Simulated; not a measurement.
# AuNiF6, PBE: a self-consistent calculation at fixed positions

Program: an electronic-structure code (development build), plane waves with its own PAW datasets. The cell is disordered. It was generated, and needn't be a real material.

## Input

Lengths are in Å, energies in eV and positions fractional. Keys for the starting density, mixing and convergence are left out.

```yaml
crystal:
  lattice:
    - [5.022375, 0.582607, -0.136211]
    - [0.437498, 4.633387, -0.775502]
    - [-0.659998, 0.337164, 4.30774]
  atoms:
    - { symbol: Au, position: [0.499028, 0.452417, 0.673962] }
    - { symbol: Ni, position: [0.413854, 0.015393, 0.110215], spin: 2, spin_axis: [0.99298, 0.11519, -0.02693] }
    - { symbol: F, position: [0.694002, 0.904115, 0.623964] }
    - { symbol: F, position: [0.907377, 0.104598, 0.997986] }
    - { symbol: F, position: [0.992374, 0.910757, 0.392722] }
    - { symbol: F, position: [0.8532, 0.707903, 0.006272] }
    - { symbol: F, position: [0.237603, 0.569859, 0.137975] }
    - { symbol: F, position: [0.029486, 0.361254, 0.748764] }
kpoints:
  mp_grid: { grid: [4, 4, 4], shift: [0.0, 0.0, 0.0] }
magnetization:
  noncollinear: true
  spin_orbit: false
scf:
  occupations: { method: fermi_dirac }
hamiltonian:
  pseudopotentials: { kind: paw }
  xc: pbe
basis:
  ecutwfc: 420
```

## Result

- Free energy: -23819.8679 eV per cell, -2977.4835 eV per atom (its zero depends on the PAW datasets)
- Energy extrapolated to zero smearing: -23819.7635 eV per cell
- Valence electrons: 79
- k-points at the start of the run: 36
- Spin: spinor wavefunctions
- Total spin moment of the cell: about (-1.3, -0.1, 0.0) μB

Electrons near each atom are the smooth valence density's integral over a sphere (radii in Å: Au 1.40, Ni 1.38, F 0.96). The spheres may overlap, only waves up to 11 Å⁻¹ are summed, and the values aren't ionic charges. The spin moments are the program's own, under a smooth weight round each atom that overlaps its neighbours', so an atom can show some of a neighbour's spin and they needn't add up to the total.

| Atom | Electrons | Spin moment (x, y, z), μB |
|---|---|---|
| Au 1 | 17.42 | -0.15, -0.02, 0.00 |
| Ni 2 | 16.54 | 1.42, 0.17, -0.04 |
| F 3 | 6.53 | -0.32, -0.04, 0.01 |
| F 4 | 6.49 | -0.62, -0.07, 0.02 |
| F 5 | 6.44 | -0.77, -0.09, 0.02 |
| F 6 | 6.47 | -0.64, -0.07, 0.02 |
| F 7 | 6.55 | -0.11, -0.01, 0.00 |
| F 8 | 6.50 | -0.46, -0.05, 0.01 |

Long-wave Fourier components of the smooth valence density, as its integral over the cell times exp(-iG·r), in electrons:

| h k l | d, Å | Re | Im |
|---|---|---|---|
| 1 0 0 | 4.889 | -8.90 | -0.91 |
| 0 1 0 | 4.603 | 4.93 | 0.96 |
| 0 0 1 | 4.299 | 11.9 | 5.12 |
| 1 1 0 | 3.738 | -2.18 | 8.14 |
| 1 0 -1 | 3.501 | 13.4 | -2.12 |
| 0 1 -1 | 3.253 | 0.42 | 18.2 |
| 1 1 -1 | 3.093 | -13.4 | -12.5 |
| 1 -1 0 | 3.064 | 6.25 | 1.55 |
| 0 1 1 | 3.041 | 16.5 | -18.3 |
| 1 0 1 | 3.011 | -9.14 | -8.17 |
| 1 1 1 | 2.610 | -11.7 | 0.32 |
| 1 -1 -1 | 2.556 | -5.07 | -14.8 |
| 2 0 0 | 2.445 | 16.7 | 14.5 |
| 1 -1 1 | 2.439 | -20.6 | 9.63 |

A later search on this cell and these settings reached a state 18 meV per atom lower, so the state above isn't the ground state.
